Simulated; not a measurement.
# Be4La2N4, a composed functional: a self-consistent calculation at fixed positions

Program: an electronic-structure code (development build), plane waves with its own PAW datasets. The cell is a known structure type with other elements put in, then strained and with its atoms displaced. It was generated, and needn't be a real material.

## Input

Lengths are in Å, energies in eV and positions fractional. Keys for the starting density, mixing and convergence are left out.

```yaml
crystal:
  lattice:
    - [-2.831943, 2.818728, 3.776922]
    - [2.899329, -2.83809, 3.841499]
    - [2.815522, 2.821669, -3.791335]
  atoms:
    - { symbol: Be, position: [0.879514, 0.380419, 0.26142] }
    - { symbol: Be, position: [0.368099, 0.136293, 0.50712] }
    - { symbol: Be, position: [0.124758, 0.641543, 0.757372] }
    - { symbol: Be, position: [0.634125, 0.878289, 0.505886] }
    - { symbol: La, position: [0.234012, 0.248732, 0.988823] }
    - { symbol: La, position: [0.759074, 0.750409, 0.996337] }
    - { symbol: "N", position: [0.315099, 0.821291, 0.164749] }
    - { symbol: "N", position: [0.828117, 0.651923, 0.491273] }
    - { symbol: "N", position: [0.658391, 0.155641, 0.839162] }
    - { symbol: "N", position: [0.154918, 0.336957, 0.48406] }
kpoints:
  mp_grid: { grid: [4, 4, 5], shift: [0.5, 0.5, 0.5] }
magnetization:
  spin_polarized: false
scf:
  occupations: { method: fermi_dirac }
  lower_state_search: "off"
hamiltonian:
  pseudopotentials: { kind: paw }
  xc:
    exchange: { pbe: { weight: 1.0, kappa: 0.889, mu: 0.2792 } }
    correlation: pbesol
basis:
  ecutwfc: 420
```

## Result

- Free energy: -14591.1954 eV per cell, -1459.1195 eV per atom (its zero depends on the PAW datasets)
- Energy extrapolated to zero smearing: -14591.1485 eV per cell
- Valence electrons: 50
- k-points at the start of the run: 40
- Spin: not polarised

Electrons near each atom are the smooth valence density's integral over a sphere (radii in Å: Be 1.31, La 1.40, N 1.02). The spheres may overlap, only waves up to 11 Å⁻¹ are summed, and the values aren't ionic charges.

| Atom | Electrons |
|---|---|
| Be 1 | 4.15 |
| Be 2 | 3.40 |
| Be 3 | 3.74 |
| Be 4 | 3.43 |
| La 5 | 8.27 |
| La 6 | 8.28 |
| N 7 | 5.01 |
| N 8 | 5.08 |
| N 9 | 5.01 |
| N 10 | 5.06 |

Long-wave Fourier components of the smooth valence density, as its integral over the cell times exp(-iG·r), in electrons:

| h k l | d, Å | Re | Im |
|---|---|---|---|
| 0 1 0 | 4.610 | -0.37 | 0.18 |
| 0 1 -1 | 4.544 | 0.65 | -0.57 |
| 1 0 -1 | 4.533 | 0.70 | 0.49 |
| 1 0 0 | 4.522 | 1.61 | -0.08 |
| 1 -1 0 | 4.026 | 5.40 | 0.11 |
| 0 0 1 | 4.003 | 5.96 | -0.07 |
| 1 1 -1 | 3.809 | 8.64 | 1.64 |
| 1 -1 -1 | 2.857 | 0.78 | -0.11 |
| 1 -1 1 | 2.820 | 0.74 | 0.21 |
| 0 2 -1 | 2.789 | -12.1 | -0.69 |
| 1 1 0 | 2.771 | -11.0 | -0.17 |
| 1 1 -2 | 2.747 | -11.0 | 1.49 |
| 2 0 -1 | 2.745 | -10.9 | -1.09 |
| 1 -2 0 | 2.435 | -8.20 | 0.38 |

This state isn't known to be the ground state.
